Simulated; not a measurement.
# Ge6Mn6Sc, a composed functional: a self-consistent calculation at fixed positions

Program: an electronic-structure code (development build), plane waves with its own PAW datasets. The cell is strained, with displaced atoms. It was generated, and needn't be a real material.

## Input

Lengths are in Å, energies in eV and positions fractional. Keys for the starting density, mixing and convergence are left out.

```yaml
crystal:
  lattice:
    - [5.086787, 0.103998, 0.008799]
    - [-2.453329, 4.545647, -0.026097]
    - [0.013768, -0.039205, 8.031844]
  atoms:
    - { symbol: Ge, position: [0.010616, 0.998779, 0.169831] }
    - { symbol: Ge, position: [0.999338, 0.998947, 0.835184] }
    - { symbol: Mn, position: [0.499017, 0.995473, 0.24633] }
    - { symbol: Mn, position: [0.510335, 0.514604, 0.256376] }
    - { symbol: Mn, position: [0.013932, 0.496965, 0.256491] }
    - { symbol: Mn, position: [0.011081, 0.520989, 0.746837] }
    - { symbol: Mn, position: [0.497108, 0.484335, 0.744472] }
    - { symbol: Mn, position: [0.498301, 0.018456, 0.753927] }
    - { symbol: Sc, position: [0.003583, 0.999721, 0.500052] }
    - { symbol: Ge, position: [0.328095, 0.666119, 0.994801] }
    - { symbol: Ge, position: [0.68121, 0.328481, 0.00104] }
    - { symbol: Ge, position: [0.311669, 0.651496, 0.509441] }
    - { symbol: Ge, position: [0.671377, 0.334567, 0.49538] }
kpoints:
  mp_grid: { grid: [4, 4, 3], shift: [0.5, 0.5, 0.0] }
magnetization:
  spin_polarized: false
scf:
  occupations: { method: methfessel_paxton, width: 0.0546 }
  lower_state_search: "off"
hamiltonian:
  pseudopotentials: { kind: paw }
  xc: { exchange: { rpw86: 0.55, rpbe: 0.45 }, correlation: lda }
basis:
  ecutwfc: 420
```

## Result

- Free energy: -51916.1464 eV per cell, -3993.5497 eV per atom (its zero depends on the PAW datasets)
- Energy extrapolated to zero smearing: -51916.1453 eV per cell
- Valence electrons: 185
- k-points at the start of the run: 24
- Spin: not polarised

Electrons near each atom are the smooth valence density's integral over a sphere (radii in Å: Ge 1.40, Mn 1.40, Sc 1.40). The spheres may overlap, only waves up to 11 Å⁻¹ are summed, and the values aren't ionic charges.

| Atom | Electrons |
|---|---|
| Ge 1 | 13.07 |
| Ge 2 | 13.06 |
| Mn 3 | 14.82 |
| Mn 4 | 14.87 |
| Mn 5 | 14.88 |
| Mn 6 | 14.93 |
| Mn 7 | 14.92 |
| Mn 8 | 14.88 |
| Sc 9 | 9.63 |
| Ge 10 | 13.19 |
| Ge 11 | 13.18 |
| Ge 12 | 13.38 |
| Ge 13 | 13.34 |

Long-wave Fourier components of the smooth valence density, as its integral over the cell times exp(-iG·r), in electrons:

| h k l | d, Å | Re | Im |
|---|---|---|---|
| 0 0 1 | 8.031 | 1.82 | 0.55 |
| 0 1 0 | 4.595 | -17.6 | -0.33 |
| 1 0 0 | 4.526 | -14.0 | -2.76 |
| 1 -1 0 | 4.375 | -18.8 | -2.03 |
| 0 0 2 | 4.016 | -31.7 | 0.94 |
| 0 1 -1 | 4.005 | 5.71 | 0.90 |
| 0 1 1 | 3.972 | 7.77 | -0.16 |
| 1 0 -1 | 3.945 | 1.01 | 1.04 |
| 1 0 1 | 3.940 | 3.87 | 0.27 |
| 1 -1 1 | 3.854 | 4.95 | -0.05 |
| 1 -1 -1 | 3.829 | -1.44 | 0.89 |
| 0 1 -2 | 3.038 | -3.45 | -0.84 |
| 0 1 2 | 3.009 | -1.92 | -1.03 |
| 1 0 -2 | 3.006 | 2.11 | 0.87 |

This state isn't known to be the ground state.
